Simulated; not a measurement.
# Nd2Ba2Cd8, r2SCAN: a self-consistent calculation at fixed positions

Program: an electronic-structure code (development build), plane waves with its own PAW datasets. The cell is a known structure type with other elements put in, at an estimated volume. It was generated, and needn't be a real material.

## Input

Lengths are in Å, energies in eV and positions fractional. Keys for the starting density, mixing and convergence are left out.

```yaml
crystal:
  lattice:
    - [-1.675135, 0.0, 7.63102]
    - [6.427831, 0.0, 0.0]
    - [2.376348, 6.548483, 3.81551]
  atoms:
    - { symbol: Nd, position: [0.0005, 0.7505, 0.999] }
    - { symbol: Nd, position: [0.9995, 0.2495, 0.001] }
    - { symbol: Ba, position: [0.63496, 0.88496, 0.73008] }
    - { symbol: Ba, position: [0.36504, 0.11504, 0.26992] }
    - { symbol: Cd, position: [0.22967, 0.51395, 0.1299] }
    - { symbol: Cd, position: [0.64043, 0.85615, 0.1299] }
    - { symbol: Cd, position: [0.77033, 0.48605, 0.8701] }
    - { symbol: Cd, position: [0.35957, 0.14385, 0.8701] }
    - { symbol: Cd, position: [0.28874, 0.70252, 0.65296] }
    - { symbol: Cd, position: [0.0583, 0.14452, 0.65296] }
    - { symbol: Cd, position: [0.71126, 0.29748, 0.34704] }
    - { symbol: Cd, position: [0.9417, 0.85548, 0.34704] }
kpoints:
  mp_grid: { grid: [3, 3, 3], shift: [0.5, 0.5, 0.0] }
magnetization:
  spin_polarized: false
scf:
  occupations: { method: gaussian, width: 0.0232 }
hamiltonian:
  pseudopotentials: { kind: paw }
  xc: r2scan
basis:
  ecutwfc: 500
```

## Result

- Free energy: -92754.5354 eV per cell, -7729.5446 eV per atom (its zero depends on the PAW datasets)
- Energy extrapolated to zero smearing: -92754.5315 eV per cell
- Valence electrons: 208
- k-points at the start of the run: 14 (the crystal's symmetry wasn't imposed)
- Spin: not polarised

Electrons near each atom are the smooth valence density's integral over a sphere (radii in Å: Nd 1.40, Ba 1.40, Cd 1.40). The spheres may overlap, only waves up to 11 Å⁻¹ are summed, and the values aren't ionic charges.

| Atom | Electrons |
|---|---|
| Nd 1 | 11.86 |
| Nd 2 | 11.86 |
| Ba 3 | 7.53 |
| Ba 4 | 7.53 |
| Cd 5 | 18.87 |
| Cd 6 | 18.87 |
| Cd 7 | 18.87 |
| Cd 8 | 18.87 |
| Cd 9 | 18.85 |
| Cd 10 | 18.85 |
| Cd 11 | 18.85 |
| Cd 12 | 18.85 |

Long-wave Fourier components of the smooth valence density, as its integral over the cell times exp(-iG·r), in electrons:

| h k l | d, Å | Re | Im |
|---|---|---|---|
| 1 0 0 | 6.593 | 19.9 | 0.00 |
| 1 0 1 | 6.593 | 19.9 | 0.00 |
| 0 0 1 | 6.548 | 29.7 | 0.01 |
| 0 1 0 | 5.662 | 8.70 | -0.01 |
| 0 1 1 | 5.662 | -8.70 | -0.01 |
| 1 -1 -1 | 4.192 | -7.93 | 0.00 |
| 1 -1 1 | 4.192 | 7.93 | 0.00 |
| 2 0 1 | 3.816 | -18.2 | 0.00 |
| 1 0 -1 | 3.789 | -26.7 | -0.03 |
| 1 0 2 | 3.789 | -26.7 | 0.03 |
| 1 1 0 | 3.656 | -1.51 | 0.01 |
| 1 1 2 | 3.656 | 1.51 | 0.01 |
| 0 1 2 | 3.584 | 22.8 | 0.00 |
| 0 1 -1 | 3.584 | -22.8 | 0.00 |

This state isn't known to be the ground state.
